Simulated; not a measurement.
# Au2, HSE06 with spin-orbit coupling: a self-consistent calculation at fixed positions

Program: an electronic-structure code (development build), plane waves with its own PAW datasets. The cell is strained, with displaced atoms. It was generated, and needn't be a real material.

## Input

Lengths are in Å, energies in eV and positions fractional. Keys for the starting density, mixing and convergence are left out.

```yaml
crystal:
  lattice:
    - [-2.073409, 0.016984, 2.041949]
    - [2.112407, -0.079388, 2.080947]
    - [-0.096372, 4.098852, -0.062404]
  atoms:
    - { symbol: Au, position: [0.992525, 0.016642, 0.987653] }
    - { symbol: Au, position: [0.50174, 0.556248, 0.48429] }
kpoints:
  mp_grid: { grid: [4, 4, 3], shift: [0, 0, 0] }
magnetization:
  noncollinear: true
  spin_orbit: true
scf:
  occupations: { method: gaussian, width: 0.1082 }
hamiltonian:
  pseudopotentials: { kind: paw_fr }
  xc: hse06
basis:
  ecutwfc: 420
```

## Result

The hybrid ran on the mesh above. Its free energy and density were then corrected to a 6×6×5 mesh, by adding the change that a PBE run showed between the two meshes.

- Free energy: -26331.3237 eV per cell, -13165.6618 eV per atom (its zero depends on the PAW datasets)
- Valence electrons: 38
- k-points at the start of the run: 26
- Spin: spinor wavefunctions, with every site's spin moment under 0.01 μB

Electrons near each atom are the smooth valence density's integral over a sphere (radii in Å: Au 1.40). The spheres may overlap, only waves up to 11 Å⁻¹ are summed, and the values aren't ionic charges.

| Atom | Electrons |
|---|---|
| Au 1 | 17.84 |
| Au 2 | 17.84 |

Long-wave Fourier components of the smooth valence density, as its integral over the cell times exp(-iG·r), in electrons:

| h k l | d, Å | Re | Im |
|---|---|---|---|
| 0 0 1 | 4.094 | 0.03 | -0.30 |
| 0 1 0 | 2.962 | 0.65 | 2.81 |
| 1 0 0 | 2.910 | -0.01 | 0.66 |
| 0 1 -1 | 2.464 | 17.9 | -5.89 |
| 1 0 1 | 2.384 | 18.2 | 1.94 |
| 1 0 -1 | 2.359 | 18.0 | -1.26 |
| 0 1 1 | 2.340 | 17.6 | -2.49 |
| 1 -1 0 | 2.091 | 14.7 | 3.70 |
| 1 1 0 | 2.061 | 14.3 | -3.08 |
| 0 0 2 | 2.047 | 14.5 | 2.58 |
| 1 -1 1 | 1.898 | 0.45 | -1.29 |
| 1 1 -1 | 1.863 | 0.60 | 1.94 |
| 1 -1 -1 | 1.828 | 0.16 | -1.01 |
| 1 1 1 | 1.819 | 0.21 | 1.68 |

This state isn't known to be the ground state.
